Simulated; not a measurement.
# BeRh3, r2SCAN: a self-consistent calculation at fixed positions

Program: an electronic-structure code (development build), plane waves with its own PAW datasets. The cell is a known structure type with other elements put in, then strained and with its atoms displaced. It was generated, and needn't be a real material.

## Input

Lengths are in Å, energies in eV and positions fractional. Keys for the starting density, mixing and convergence are left out.

```yaml
crystal:
  lattice:
    - [3.470559, -0.076038, 0.061402]
    - [-0.076038, 3.486203, 0.026721]
    - [0.061402, 0.026721, 3.458289]
  atoms:
    - { symbol: Be, position: [0.005652, 0.989571, 0.022911] }
    - { symbol: Rh, position: [0.000857, 0.497966, 0.504999] }
    - { symbol: Rh, position: [0.509193, 0.97921, 0.511519] }
    - { symbol: Rh, position: [0.506779, 0.525746, 0.018905] }
kpoints:
  mp_grid: { grid: [5, 5, 5], shift: [0.0, 0.5, 0.0] }
magnetization:
  spin_polarized: false
scf:
  occupations: { method: gaussian, width: 0.0722 }
  lower_state_search: "off"
hamiltonian:
  pseudopotentials: { kind: paw }
  xc: r2scan
basis:
  ecutwfc: 500
```

## Result

- Free energy: -19337.3926 eV per cell, -4834.3481 eV per atom (its zero depends on the PAW datasets)
- Energy extrapolated to zero smearing: -19337.3895 eV per cell
- Valence electrons: 53
- k-points at the start of the run: 63
- Spin: not polarised

Electrons near each atom are the smooth valence density's integral over a sphere (radii in Å: Be 1.31, Rh 1.40). The spheres may overlap, only waves up to 11 Å⁻¹ are summed, and the values aren't ionic charges.

| Atom | Electrons |
|---|---|
| Be 1 | 2.65 |
| Rh 2 | 17.22 |
| Rh 3 | 17.25 |
| Rh 4 | 17.26 |

Long-wave Fourier components of the smooth valence density, as its integral over the cell times exp(-iG·r), in electrons:

| h k l | d, Å | Re | Im |
|---|---|---|---|
| 0 1 0 | 3.483 | -11.1 | 3.40 |
| 1 0 0 | 3.466 | -11.1 | 1.11 |
| 0 0 1 | 3.456 | -11.1 | -0.31 |
| 1 -1 0 | 2.513 | -8.62 | 2.91 |
| 1 0 1 | 2.493 | -8.60 | 0.54 |
| 0 1 1 | 2.474 | -8.21 | 1.76 |
| 0 1 -1 | 2.433 | -8.26 | -0.93 |
| 1 0 -1 | 2.405 | -8.31 | -0.71 |
| 1 1 0 | 2.405 | -8.49 | -2.43 |
| 1 -1 1 | 2.046 | 20.5 | -2.14 |
| 1 -1 -1 | 2.019 | 20.1 | 0.90 |
| 1 1 1 | 2.008 | 19.8 | -2.29 |
| 1 1 -1 | 1.941 | 19.0 | 0.63 |
| 0 2 0 | 1.742 | 15.2 | -0.16 |

This state isn't known to be the ground state.
